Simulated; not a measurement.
# TaP, PBE +U with spin-orbit coupling: a self-consistent calculation at fixed positions

Program: an electronic-structure code (development build), plane waves with its own PAW datasets. The cell is a known structure type with other elements put in, at an estimated volume. It was generated, and needn't be a real material.

## Input

Lengths are in Å, energies in eV and positions fractional. Keys for the starting density, mixing and convergence are left out.

```yaml
crystal:
  lattice:
    - [0.0, 2.493343, 2.493343]
    - [2.493343, 0.0, 2.493343]
    - [2.493343, 2.493343, 0.0]
  atoms:
    - { symbol: Ta, position: [0.0, 0.0, 0.0] }
    - { symbol: P, position: [0.5, 0.5, 0.5] }
kpoints:
  mp_grid: { grid: [6, 6, 6], shift: [0.0, 0.0, 0.0] }
magnetization:
  noncollinear: true
  spin_orbit: true
scf:
  occupations: { method: fermi_dirac }
hamiltonian:
  pseudopotentials: { kind: paw_fr }
  xc: pbe
  hubbard:
    projectors: all-electron-ortho-atomic
    sites: [{ species: Ta, l: d, u_eff: 3.95 }]
    double_counting: amf
basis:
  ecutwfc: 420
```

## Result

- Free energy: -10711.3135 eV per cell, -5355.6567 eV per atom (its zero depends on the PAW datasets)
- Energy extrapolated to zero smearing: -10711.2837 eV per cell
- Valence electrons: 18
- k-points at the start of the run: 16
- Spin: spinor wavefunctions, with every site's spin moment under 0.01 μB

Electrons near each atom are the smooth valence density's integral over a sphere (radii in Å: Ta 1.40, P 1.39). The spheres may overlap, only waves up to 11 Å⁻¹ are summed, and the values aren't ionic charges.

| Atom | Electrons |
|---|---|
| Ta 1 | 11.43 |
| P 2 | 5.27 |

Eigenvalues of the Hubbard occupation matrices (spin and orbital together):

- Ta 1 5d: 0.36 0.36 0.41 0.41 0.41 0.41 0.47 0.47 0.47 0.47

Long-wave Fourier components of the smooth valence density, as the integral over the cell of the density times exp(-iG·r), in electrons:

| h k l | d, Å | Re | Im |
|---|---|---|---|
| 0 0 1 | 2.879 | 4.57 | 0.00 |
| 0 1 0 | 2.879 | 4.57 | 0.00 |
| 1 0 0 | 2.879 | 4.57 | 0.00 |
| 1 1 1 | 2.879 | 4.57 | 0.00 |
| 0 1 1 | 2.493 | 6.18 | 0.00 |
| 1 0 1 | 2.493 | 6.18 | 0.00 |
| 1 1 0 | 2.493 | 6.18 | 0.00 |
| 0 1 -1 | 1.763 | 2.60 | 0.00 |
| 1 0 -1 | 1.763 | 2.60 | 0.00 |
| 1 1 2 | 1.763 | 2.60 | 0.00 |
| 1 2 1 | 1.763 | 2.60 | 0.00 |
| 1 -1 0 | 1.763 | 2.60 | 0.00 |
| 2 1 1 | 1.763 | 2.60 | 0.00 |
| 0 1 2 | 1.504 | 1.82 | 0.00 |

A later search on this cell and these settings reached a lower state, so the state above isn't the ground state.
